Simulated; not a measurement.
# ZnSe, a composed functional with spin-orbit coupling: a self-consistent calculation at fixed positions

Program: an electronic-structure code (development build), plane waves with its own PAW datasets. The cell is a known structure type with other elements put in, then strained and with its atoms displaced. It was generated, and needn't be a real material.

## Input

Lengths are in Å, energies in eV and positions fractional. Keys for the starting density, mixing and convergence are left out.

```yaml
crystal:
  lattice:
    - [0.004006, 2.695855, 2.699401]
    - [2.707862, -0.001825, 2.705232]
    - [2.70532, 2.699144, 0.000717]
  atoms:
    - { symbol: Zn, position: [0.940332, 0.962784, 0.057491] }
    - { symbol: Se, position: [0.264174, 0.280255, 0.266054] }
kpoints:
  mp_grid: { grid: [4, 4, 4], shift: [0, 0, 0] }
magnetization:
  noncollinear: true
  spin_orbit: true
scf:
  occupations: { method: fermi_dirac, width: 0.0795 }
hamiltonian:
  pseudopotentials: { kind: paw_fr }
  xc:
    exchange: pbe
    correlation: pbe
    exx: { coeff: 0.291, omega: 0.124 }
basis:
  ecutwfc: 420
```

## Result

The hybrid ran on the mesh above. Its free energy and density were then corrected to a 6×6×6 mesh, by adding the change that a PBE run showed between the two meshes.

- Free energy: -8789.0284 eV per cell, -4394.5142 eV per atom (its zero depends on the PAW datasets)
- Valence electrons: 28
- k-points at the start of the run: 36
- Spin: spinor wavefunctions, with every site's spin moment under 0.01 μB

Electrons near each atom are the smooth valence density's integral over a sphere (radii in Å: Zn 1.40, Se 1.40). The spheres may overlap, only waves up to 11 Å⁻¹ are summed, and the values aren't ionic charges.

| Atom | Electrons |
|---|---|
| Zn 1 | 11.82 |
| Se 2 | 15.52 |

Long-wave Fourier components of the smooth valence density, as its integral over the cell times exp(-iG·r), in electrons:

| h k l | d, Å | Re | Im |
|---|---|---|---|
| 0 1 0 | 3.123 | 6.24 | -9.06 |
| 1 1 1 | 3.121 | 12.5 | 12.5 |
| 0 0 1 | 3.120 | 6.92 | -14.2 |
| 1 0 0 | 3.115 | 6.99 | -8.04 |
| 0 1 1 | 2.705 | -1.85 | 1.91 |
| 1 1 0 | 2.702 | -3.24 | 7.38 |
| 1 0 1 | 2.698 | -2.02 | 2.03 |
| 1 2 1 | 1.914 | 11.7 | -1.09 |
| 0 1 -1 | 1.911 | 12.5 | 2.84 |
| 1 1 2 | 1.911 | 12.8 | -4.12 |
| 1 -1 0 | 1.910 | 13.4 | 1.61 |
| 1 0 -1 | 1.909 | 11.9 | 4.26 |
| 2 1 1 | 1.907 | 11.6 | 0.31 |
| 0 2 1 | 1.632 | 8.14 | 6.06 |

This state isn't known to be the ground state.
